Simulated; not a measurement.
# Na5Zn5P5, PBE: a self-consistent calculation at fixed positions

Program: an electronic-structure code (development build), plane waves with its own PAW datasets. The cell is a slab in vacuum. It was generated, and needn't be a real material.

## Input

Lengths are in Å, energies in eV and positions fractional. Keys for the starting density, mixing and convergence are left out.

```yaml
crystal:
  lattice:
    - [4.353126, 0.0, 0.0]
    - [2.177616, -3.776455, 0.0]
    - [0.0, 0.0, 29.425626]
  atoms:
    - { symbol: Na, position: [0.82095, 0.879995, 0.027886] }
    - { symbol: Na, position: [0.28233, 0.130796, 0.158029] }
    - { symbol: Na, position: [0.500902, 0.546293, 0.262443] }
    - { symbol: Na, position: [0.845007, 0.790337, 0.385236] }
    - { symbol: Na, position: [0.143197, 0.134376, 0.513463] }
    - { symbol: Zn, position: [0.563484, 0.454864, 0.098134] }
    - { symbol: Zn, position: [0.787368, 0.820153, 0.214854] }
    - { symbol: Zn, position: [0.168042, 0.106404, 0.335317] }
    - { symbol: Zn, position: [0.540289, 0.565442, 0.448877] }
    - { symbol: Zn, position: [0.817433, 0.866748, 0.56959] }
    - { symbol: P, position: [0.142469, 0.114195, 0.049312] }
    - { symbol: P, position: [0.525929, 0.441422, 0.179922] }
    - { symbol: P, position: [0.781229, 0.831746, 0.307452] }
    - { symbol: P, position: [0.202069, 0.18287, 0.424059] }
    - { symbol: P, position: [0.471907, 0.505908, 0.543096] }
kpoints:
  mp_grid: { grid: [5, 5, 1], shift: [0.0, 0.0, 0.0] }
magnetization:
  spin_polarized: false
scf:
  occupations: { method: fermi_dirac }
  lower_state_search: "off"
hamiltonian:
  pseudopotentials: { kind: paw }
  xc: pbe
basis:
  ecutwfc: 420
```

## Result

- Free energy: -27804.9970 eV per cell, -1853.6665 eV per atom (its zero depends on the PAW datasets)
- Energy extrapolated to zero smearing: -27804.9613 eV per cell
- Valence electrons: 130
- k-points at the start of the run: 13
- Spin: not polarised

Electrons near each atom are the smooth valence density's integral over a sphere (radii in Å: Na 1.40, Zn 1.40, P 1.39). The spheres may overlap, only waves up to 11 Å⁻¹ are summed, and the values aren't ionic charges.

| Atom | Electrons |
|---|---|
| Na 1 | 8.56 |
| Na 2 | 8.69 |
| Na 3 | 8.58 |
| Na 4 | 8.65 |
| Na 5 | 8.53 |
| Zn 6 | 11.06 |
| Zn 7 | 11.13 |
| Zn 8 | 11.14 |
| Zn 9 | 11.12 |
| Zn 10 | 11.01 |
| P 11 | 4.32 |
| P 12 | 4.59 |
| P 13 | 4.48 |
| P 14 | 4.48 |
| P 15 | 4.39 |

Long-wave Fourier components of the smooth valence density, as its integral over the cell times exp(-iG·r), in electrons:

| h k l | d, Å | Re | Im |
|---|---|---|---|
| 0 0 1 | 29.426 | -22.6 | -62.3 |
| 0 0 2 | 14.713 | 14.7 | -12.2 |
| 0 0 3 | 9.809 | -12.2 | -4.79 |
| 0 0 4 | 7.356 | 3.75 | -14.4 |
| 0 0 5 | 5.885 | 6.03 | 3.60 |
| 0 0 6 | 4.904 | -4.86 | -17.3 |
| 0 0 7 | 4.204 | 4.11 | -4.31 |
| 0 1 0 | 3.776 | 9.09 | 11.2 |
| 1 1 0 | 3.772 | -2.10 | -4.26 |
| 1 0 0 | 3.771 | -6.42 | 13.1 |
| 0 1 1 | 3.746 | -0.23 | -5.47 |
| 0 1 -1 | 3.746 | -6.63 | -6.66 |
| 1 1 1 | 3.741 | -4.78 | 11.0 |
| 1 1 -1 | 3.741 | 10.6 | 7.01 |

This state isn't known to be the ground state.
